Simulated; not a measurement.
# Th4Te4O4, PBE: a self-consistent calculation at fixed positions

Program: an electronic-structure code (development build), plane waves with its own PAW datasets. The cell is a crystal's, with a point defect. It was generated, and needn't be a real material.

## Input

Lengths are in Å, energies in eV and positions fractional. Keys for the starting density, mixing and convergence are left out.

```yaml
crystal:
  lattice:
    - [8.461332, -0.068238, 0.023113]
    - [-0.034119, 4.185523, -0.02214]
    - [0.021159, -0.040536, 7.760526]
  atoms:
    - { symbol: Th, position: [0.12578, 0.29423, 0.62535] }
    - { symbol: Te, position: [0.636713, 0.236087, 0.631055] }
    - { symbol: Te, position: [0.35665, 0.761022, 0.357228] }
    - { symbol: Te, position: [0.856052, 0.740827, 0.360297] }
    - { symbol: Te, position: [0.137254, 0.257764, 0.180106] }
    - { symbol: Th, position: [0.623241, 0.238902, 0.148535] }
    - { symbol: Th, position: [0.38776, 0.749808, 0.814467] }
    - { symbol: Th, position: [0.870033, 0.773181, 0.81478] }
    - { symbol: O, position: [0.34037, 0.238003, 0.006137] }
    - { symbol: O, position: [0.88838, 0.280067, 0.001587] }
    - { symbol: O, position: [0.13163, 0.743308, 0.989954] }
    - { symbol: O, position: [0.628809, 0.760983, 0.023961] }
kpoints:
  mp_grid: { grid: [2, 4, 3], shift: [0.0, 0.0, 0.0] }
magnetization:
  spin_polarized: false
scf:
  occupations: { method: fermi_dirac, width: 0.0355 }
  lower_state_search: "off"
hamiltonian:
  pseudopotentials: { kind: paw }
  xc: pbe
basis:
  ecutwfc: 420
```

## Result

- Free energy: -83132.0684 eV per cell, -6927.6724 eV per atom (its zero depends on the PAW datasets)
- Energy extrapolated to zero smearing: -83132.0446 eV per cell
- Valence electrons: 136
- k-points at the start of the run: 14
- Spin: not polarised

Electrons near each atom are the smooth valence density's integral over a sphere (radii in Å: Th 1.40, Te 1.40, O 0.95). The spheres may overlap, only waves up to 11 Å⁻¹ are summed, and the values aren't ionic charges.

| Atom | Electrons |
|---|---|
| Th 1 | 8.59 |
| Te 2 | 14.19 |
| Te 3 | 14.12 |
| Te 4 | 14.13 |
| Te 5 | 13.83 |
| Th 6 | 8.55 |
| Th 7 | 8.54 |
| Th 8 | 8.55 |
| O 9 | 5.60 |
| O 10 | 5.57 |
| O 11 | 5.50 |
| O 12 | 5.72 |

Long-wave Fourier components of the smooth valence density, as the integral over the cell of the density times exp(-iG·r), in electrons:

| h k l | d, Å | Re | Im |
|---|---|---|---|
| 1 0 0 | 8.460 | 0.32 | -0.47 |
| 0 0 1 | 7.760 | 7.43 | -8.51 |
| 1 0 1 | 5.734 | -4.81 | -9.63 |
| 1 0 -1 | 5.704 | 10.6 | 0.28 |
| 2 0 0 | 4.230 | -10.4 | -0.79 |
| 0 1 0 | 4.185 | -0.22 | 0.62 |
| 0 0 2 | 3.880 | -2.59 | -2.11 |
| 1 -1 0 | 3.776 | -2.87 | 2.65 |
| 1 1 0 | 3.727 | -5.03 | 0.28 |
| 2 0 1 | 3.723 | 6.26 | -1.60 |
| 2 0 -1 | 3.706 | -2.16 | -11.0 |
| 0 1 -1 | 3.700 | -4.63 | -6.70 |
| 0 1 1 | 3.667 | 5.10 | -5.95 |
| 1 0 2 | 3.534 | 1.38 | 5.27 |

This state isn't known to be the ground state.
